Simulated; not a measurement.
# O6Ba2MoCo, r2SCAN: a self-consistent calculation at fixed positions

Program: an electronic-structure code (development build), plane waves with its own PAW datasets. The cell is strained, with displaced atoms. It was generated, and needn't be a real material.

## Input

Lengths are in Å, energies in eV and positions fractional. Keys for the starting density, mixing and convergence are left out.

```yaml
crystal:
  lattice:
    - [-0.114946, 4.10342, 4.026649]
    - [4.225227, -0.127487, 4.039189]
    - [4.225874, 4.116608, -0.128134]
  atoms:
    - { symbol: O, position: [0.754546, 0.220572, 0.236902] }
    - { symbol: O, position: [0.276781, 0.741244, 0.222901] }
    - { symbol: O, position: [0.261951, 0.819436, 0.733239] }
    - { symbol: O, position: [0.715882, 0.243922, 0.807748] }
    - { symbol: O, position: [0.268981, 0.233191, 0.710466] }
    - { symbol: O, position: [0.677628, 0.769821, 0.238036] }
    - { symbol: Ba, position: [0.28427, 0.251424, 0.234209] }
    - { symbol: Ba, position: [0.784666, 0.72716, 0.743804] }
    - { symbol: Mo, position: [0.54048, 0.464012, 0.468464] }
    - { symbol: Co, position: [0.062814, 0.933182, 0.97996] }
kpoints:
  mp_grid: { grid: [4, 4, 4], shift: [0.5, 0.5, 0.5] }
magnetization:
  spin_polarized: false
scf:
  occupations: { method: fermi_dirac }
  lower_state_search: "off"
hamiltonian:
  pseudopotentials: { kind: paw }
  xc: r2scan
basis:
  ecutwfc: 500
```

## Result

- Free energy: -25443.0409 eV per cell, -2544.3041 eV per atom (its zero depends on the PAW datasets)
- Energy extrapolated to zero smearing: -25442.9424 eV per cell
- Valence electrons: 87
- k-points at the start of the run: 32
- Spin: not polarised

Electrons near each atom are the smooth valence density's integral over a sphere (radii in Å: O 0.95, Ba 1.40, Mo 1.40, Co 1.39). The spheres may overlap, only waves up to 11 Å⁻¹ are summed, and the values aren't ionic charges.

| Atom | Electrons |
|---|---|
| O 1 | 5.60 |
| O 2 | 5.66 |
| O 3 | 5.80 |
| O 4 | 5.57 |
| O 5 | 5.62 |
| O 6 | 5.67 |
| Ba 7 | 7.41 |
| Ba 8 | 7.34 |
| Mo 9 | 12.72 |
| Co 10 | 17.52 |

Long-wave Fourier components of the smooth valence density, as the integral over the cell of the density times exp(-iG·r), in electrons:

| h k l | d, Å | Re | Im |
|---|---|---|---|
| 0 0 1 | 4.886 | 6.46 | -0.60 |
| 0 1 0 | 4.882 | 6.68 | 3.06 |
| 1 0 0 | 4.859 | -2.04 | -3.65 |
| 1 1 1 | 4.687 | 8.25 | -0.20 |
| 0 1 1 | 4.280 | 20.4 | 11.4 |
| 1 0 1 | 4.171 | 22.2 | 1.84 |
| 1 1 0 | 4.094 | 22.9 | -0.97 |
| 1 -1 0 | 3.030 | 12.5 | -13.6 |
| 1 0 -1 | 3.001 | 14.8 | -9.22 |
| 0 1 -1 | 2.974 | 16.8 | 2.23 |
| 1 1 2 | 2.947 | 16.3 | 11.1 |
| 1 2 1 | 2.918 | 16.8 | 8.41 |
| 2 1 1 | 2.872 | 17.2 | -10.3 |
| 1 -1 -1 | 2.596 | -8.03 | -5.43 |

This state isn't known to be the ground state. Spin polarisation was switched off, and a magnetic state may lie much lower.
